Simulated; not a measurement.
# O8P2Cl2Ni4, BLYP: a self-consistent calculation at fixed positions

Program: an electronic-structure code (development build), plane waves with its own PAW datasets. The cell is a known structure type with other elements put in, at an estimated volume. It was generated, and needn't be a real material.

## Input

Lengths are in Å, energies in eV and positions fractional. Keys for the starting density, mixing and convergence are left out.

```yaml
crystal:
  lattice:
    - [-12.18773172, 0.0, 0.0]
    - [0.0, 0.0, 4.27291807]
    - [0.0, 3.90917922, 2.13645854]
  atoms:
    - { symbol: O, position: [0.838, 0.296, 0.6] }
    - { symbol: O, position: [0.162, 0.896, 0.4] }
    - { symbol: O, position: [0.662, 0.296, 0.6] }
    - { symbol: O, position: [0.338, 0.896, 0.4] }
    - { symbol: O, position: [0.75, 0.945, 0.074] }
    - { symbol: O, position: [0.25, 0.019, 0.926] }
    - { symbol: P, position: [0.75, 0.043, 0.73] }
    - { symbol: P, position: [0.25, 0.773, 0.27] }
    - { symbol: Cl, position: [0.0, 0.5, 0.0] }
    - { symbol: Cl, position: [0.5, 0.5, 0.0] }
    - { symbol: O, position: [0.75, 0.767, 0.652] }
    - { symbol: O, position: [0.25, 0.419, 0.348] }
    - { symbol: Ni, position: [0.8864, 0.8089, 0.3822] }
    - { symbol: Ni, position: [0.1136, 0.1911, 0.6178] }
    - { symbol: Ni, position: [0.6136, 0.8089, 0.3822] }
    - { symbol: Ni, position: [0.3864, 0.1911, 0.6178] }
kpoints:
  mp_grid: { grid: [2, 5, 5], shift: [0.0, 0.0, 0.5] }
magnetization:
  spin_polarized: false
scf:
  occupations: { method: fermi_dirac }
  lower_state_search: "off"
hamiltonian:
  pseudopotentials: { kind: paw }
  xc: blyp
basis:
  ecutwfc: 420
```

## Result

- Free energy: -31623.2780 eV per cell, -1976.4549 eV per atom (its zero depends on the PAW datasets)
- Energy extrapolated to zero smearing: -31622.9436 eV per cell
- Valence electrons: 144
- k-points at the start of the run: 18
- Spin: not polarised

Electrons near each atom are the smooth valence density's integral over a sphere (radii in Å: O 0.95, P 1.39, Cl 1.28, Ni 1.38). The spheres may overlap, only waves up to 11 Å⁻¹ are summed, and the values aren't ionic charges.

| Atom | Electrons |
|---|---|
| O 1 | 6.00 |
| O 2 | 6.00 |
| O 3 | 6.00 |
| O 4 | 6.00 |
| O 5 | 6.10 |
| O 6 | 6.10 |
| P 7 | 12.93 |
| P 8 | 12.93 |
| Cl 9 | 6.12 |
| Cl 10 | 6.12 |
| O 11 | 6.12 |
| O 12 | 6.12 |
| Ni 13 | 17.27 |
| Ni 14 | 17.27 |
| Ni 15 | 17.27 |
| Ni 16 | 17.27 |

Long-wave Fourier components of the smooth valence density, as its integral over the cell times exp(-iG·r), in electrons:

| h k l | d, Å | Re | Im |
|---|---|---|---|
| 2 0 0 | 6.094 | -18.8 | 0.00 |
| 0 0 1 | 3.909 | -48.6 | 0.00 |
| 0 1 1 | 3.749 | 25.7 | 1.73 |
| 0 1 0 | 3.749 | 25.7 | 1.73 |
| 1 0 1 | 3.722 | 7.62 | 0.00 |
| 1 0 -1 | 3.722 | -7.62 | 0.00 |
| 1 1 1 | 3.584 | 28.9 | 2.78 |
| 1 -1 -1 | 3.584 | -28.9 | 2.78 |
| 1 1 0 | 3.584 | -28.9 | -2.78 |
| 1 -1 0 | 3.584 | 28.9 | -2.78 |
| 2 0 1 | 3.290 | 6.29 | 0.00 |
| 2 0 -1 | 3.290 | 6.29 | 0.00 |
| 2 1 1 | 3.193 | -14.3 | -3.18 |
| 2 -1 -1 | 3.193 | -14.3 | 3.18 |

This state isn't known to be the ground state.
